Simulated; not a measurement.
# Mg3Gd3Pt3, r2SCAN: a self-consistent calculation at fixed positions

Program: an electronic-structure code (development build), plane waves with its own PAW datasets. The cell is disordered. It was generated, and needn't be a real material.

## Input

Lengths are in Å, energies in eV and positions fractional. Keys for the starting density, mixing and convergence are left out.

```yaml
crystal:
  lattice:
    - [5.445642, 1.124603, -0.149678]
    - [-1.431815, 6.157709, 0.322934]
    - [-0.111743, 1.748291, 5.597911]
  atoms:
    - { symbol: Mg, position: [0.013981, 0.300499, 0.884896] }
    - { symbol: Mg, position: [0.781098, 0.685101, 0.249145] }
    - { symbol: Mg, position: [0.172826, 0.076383, 0.629911] }
    - { symbol: Gd, position: [0.665841, 0.998842, 0.776307] }
    - { symbol: Gd, position: [0.53298, 0.486162, 0.816833] }
    - { symbol: Gd, position: [0.27617, 0.53737, 0.310427] }
    - { symbol: Pt, position: [0.875408, 0.06449, 0.306398] }
    - { symbol: Pt, position: [0.991338, 0.706231, 0.625168] }
    - { symbol: Pt, position: [0.428482, 0.108965, 0.254225] }
kpoints:
  mp_grid: { grid: [3, 3, 3], shift: [0.0, 0.5, 0.5] }
magnetization:
  spin_polarized: false
scf:
  occupations: { method: fermi_dirac }
  lower_state_search: standard
hamiltonian:
  pseudopotentials: { kind: paw }
  xc: r2scan
basis:
  ecutwfc: 500
```

## Result

- Free energy: -71405.6649 eV per cell, -7933.9628 eV per atom (its zero depends on the PAW datasets)
- Energy extrapolated to zero smearing: -71405.4806 eV per cell
- Valence electrons: 138
- k-points at the start of the run: 14
- Spin: not polarised

Electrons near each atom are the smooth valence density's integral over a sphere (radii in Å: Mg 1.40, Gd 1.40, Pt 1.40). The spheres may overlap, only waves up to 11 Å⁻¹ are summed, and the values aren't ionic charges.

| Atom | Electrons |
|---|---|
| Mg 1 | 9.36 |
| Mg 2 | 9.19 |
| Mg 3 | 9.44 |
| Gd 4 | 16.01 |
| Gd 5 | 16.00 |
| Gd 6 | 15.94 |
| Pt 7 | 17.24 |
| Pt 8 | 17.26 |
| Pt 9 | 17.04 |

Long-wave Fourier components of the smooth valence density, as the integral over the cell of the density times exp(-iG·r), in electrons:

| h k l | d, Å | Re | Im |
|---|---|---|---|
| 0 1 0 | 5.943 | 9.22 | -3.18 |
| 1 0 0 | 5.559 | 2.46 | 6.35 |
| 0 0 1 | 5.508 | -13.0 | -1.06 |
| 0 1 1 | 4.982 | -12.6 | -19.0 |
| 1 -1 0 | 4.130 | 12.9 | 6.12 |
| 1 1 0 | 3.993 | -4.71 | 25.2 |
| 1 0 1 | 3.966 | -23.6 | 11.6 |
| 1 0 -1 | 3.862 | -5.32 | 4.91 |
| 1 -1 -1 | 3.718 | -7.43 | 8.03 |
| 1 1 1 | 3.702 | 7.94 | -9.14 |
| 0 1 -1 | 3.487 | -3.62 | -6.04 |
| 0 2 1 | 3.097 | -25.2 | 16.4 |
| 1 -1 1 | 3.003 | 3.85 | 9.65 |
| 0 2 0 | 2.971 | 23.8 | -33.6 |

This state isn't known to be the ground state. Spin polarisation was switched off, and a magnetic state may lie much lower.
